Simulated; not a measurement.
# Hg2Cs4S4, r2SCAN: a self-consistent calculation at fixed positions

Program: an electronic-structure code (development build), plane waves with its own PAW datasets. The cell is a known structure type with other elements put in, at an estimated volume. It was generated, and needn't be a real material.

## Input

Lengths are in Å, energies in eV and positions fractional. Keys for the starting density, mixing and convergence are left out.

```yaml
crystal:
  lattice:
    - [7.947523, 0.0, 0.0]
    - [0.0, 10.030605, 0.0]
    - [0.0, 0.0, 4.574566]
  atoms:
    - { symbol: Hg, position: [0.5, 0.5, 0.0] }
    - { symbol: Hg, position: [0.0, 0.0, 0.0] }
    - { symbol: Cs, position: [0.39222, 0.83311, 0.5] }
    - { symbol: Cs, position: [0.60778, 0.16689, 0.5] }
    - { symbol: Cs, position: [0.89222, 0.66689, 0.5] }
    - { symbol: Cs, position: [0.10778, 0.33311, 0.5] }
    - { symbol: S, position: [0.23025, 0.59445, 0.0] }
    - { symbol: S, position: [0.76975, 0.40555, 0.0] }
    - { symbol: S, position: [0.73025, 0.90555, 0.0] }
    - { symbol: S, position: [0.26975, 0.09445, 0.0] }
kpoints:
  mp_grid: { grid: [3, 2, 4], shift: [0.0, 0.0, 0.5] }
magnetization:
  spin_polarized: false
scf:
  occupations: { method: fermi_dirac, width: 0.1333 }
  lower_state_search: "off"
hamiltonian:
  pseudopotentials: { kind: paw }
  xc: r2scan
basis:
  ecutwfc: 500
```

## Result

- Free energy: -54032.9122 eV per cell, -5403.2912 eV per atom (its zero depends on the PAW datasets)
- Energy extrapolated to zero smearing: -54032.9121 eV per cell
- Valence electrons: 100
- k-points at the start of the run: 8
- Spin: not polarised

Electrons near each atom are the smooth valence density's integral over a sphere (radii in Å: Hg 1.40, Cs 1.40, S 1.32). The spheres may overlap, only waves up to 11 Å⁻¹ are summed, and the values aren't ionic charges.

| Atom | Electrons |
|---|---|
| Hg 1 | 18.69 |
| Hg 2 | 18.69 |
| Cs 3 | 6.69 |
| Cs 4 | 6.69 |
| Cs 5 | 6.69 |
| Cs 6 | 6.69 |
| S 7 | 5.31 |
| S 8 | 5.31 |
| S 9 | 5.31 |
| S 10 | 5.31 |

Long-wave Fourier components of the smooth valence density, as its integral over the cell times exp(-iG·r), in electrons:

| h k l | d, Å | Re | Im |
|---|---|---|---|
| 1 1 0 | 6.229 | 22.6 | 0.00 |
| 1 -1 0 | 6.229 | 22.6 | 0.00 |
| 0 2 0 | 5.015 | 28.6 | 0.00 |
| 0 0 1 | 4.575 | 28.2 | 0.00 |
| 1 2 0 | 4.241 | -4.64 | 0.00 |
| 1 -2 0 | 4.241 | 4.64 | 0.00 |
| 2 0 0 | 3.974 | 18.4 | 0.00 |
| 2 1 0 | 3.694 | -12.6 | 0.00 |
| 2 -1 0 | 3.694 | 12.6 | 0.00 |
| 1 1 1 | 3.687 | 33.9 | 0.00 |
| 1 1 -1 | 3.687 | 33.9 | 0.00 |
| 1 -1 1 | 3.687 | 33.9 | 0.00 |
| 1 -1 -1 | 3.687 | 33.9 | 0.00 |
| 0 2 1 | 3.380 | 39.5 | 0.00 |

This state isn't known to be the ground state.
